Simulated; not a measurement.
# InAu2Tb, PBE0: a self-consistent calculation at fixed positions

Program: an electronic-structure code (development build), plane waves with its own PAW datasets. The cell is a known structure type with other elements put in, at an estimated volume. It was generated, and needn't be a real material.

## Input

Lengths are in Å, energies in eV and positions fractional. Keys for the starting density, mixing and convergence are left out.

```yaml
crystal:
  lattice:
    - [0.0, 3.459965, 3.459965]
    - [3.459965, 0.0, 3.459965]
    - [3.459965, 3.459965, 0.0]
  atoms:
    - { symbol: In, position: [0.0, 0.0, 0.0] }
    - { symbol: Au, position: [0.25, 0.25, 0.25] }
    - { symbol: Au, position: [0.75, 0.75, 0.75] }
    - { symbol: Tb, position: [0.5, 0.5, 0.5] }
kpoints:
  mp_grid: { grid: [3, 3, 3], shift: [0, 0, 0] }
magnetization:
  spin_polarized: false
scf:
  occupations: { method: fermi_dirac }
hamiltonian:
  pseudopotentials: { kind: paw }
  xc: pbe0
basis:
  ecutwfc: 420
```

## Result

The hybrid ran on the mesh above. Its free energy and density were then corrected to a 5×5×5 mesh, by adding the change that a PBE run showed between the two meshes.

- Free energy: -41839.1829 eV per cell, -10459.7957 eV per atom (its zero depends on the PAW datasets)
- Valence electrons: 70
- Spin: not polarised

Electrons near each atom are the smooth valence density's integral over a sphere (radii in Å: In 1.40, Au 1.40, Tb 1.40). The spheres may overlap, only waves up to 11 Å⁻¹ are summed, and the values aren't ionic charges.

| Atom | Electrons |
|---|---|
| In 1 | 11.45 |
| Au 2 | 17.92 |
| Au 3 | 17.92 |
| Tb 4 | 16.73 |

Long-wave Fourier components of the smooth valence density, as its integral over the cell times exp(-iG·r), in electrons:

| h k l | d, Å | Re | Im |
|---|---|---|---|
| 0 0 1 | 3.995 | -4.50 | 0.00 |
| 0 1 0 | 3.995 | -4.50 | 0.00 |
| 1 0 0 | 3.995 | -4.50 | 0.00 |
| 1 1 1 | 3.995 | -4.53 | 0.00 |
| 0 1 1 | 3.460 | -5.14 | 0.00 |
| 1 0 1 | 3.460 | -5.14 | 0.00 |
| 1 1 0 | 3.460 | -5.14 | 0.00 |
| 0 1 -1 | 2.447 | 34.6 | 0.00 |
| 1 0 -1 | 2.447 | 34.6 | 0.00 |
| 1 1 2 | 2.447 | 34.5 | 0.00 |
| 1 2 1 | 2.447 | 34.5 | 0.00 |
| 1 -1 0 | 2.447 | 34.6 | 0.00 |
| 2 1 1 | 2.447 | 34.5 | 0.00 |
| 1 1 -1 | 2.086 | -2.98 | 0.00 |

This state isn't known to be the ground state.
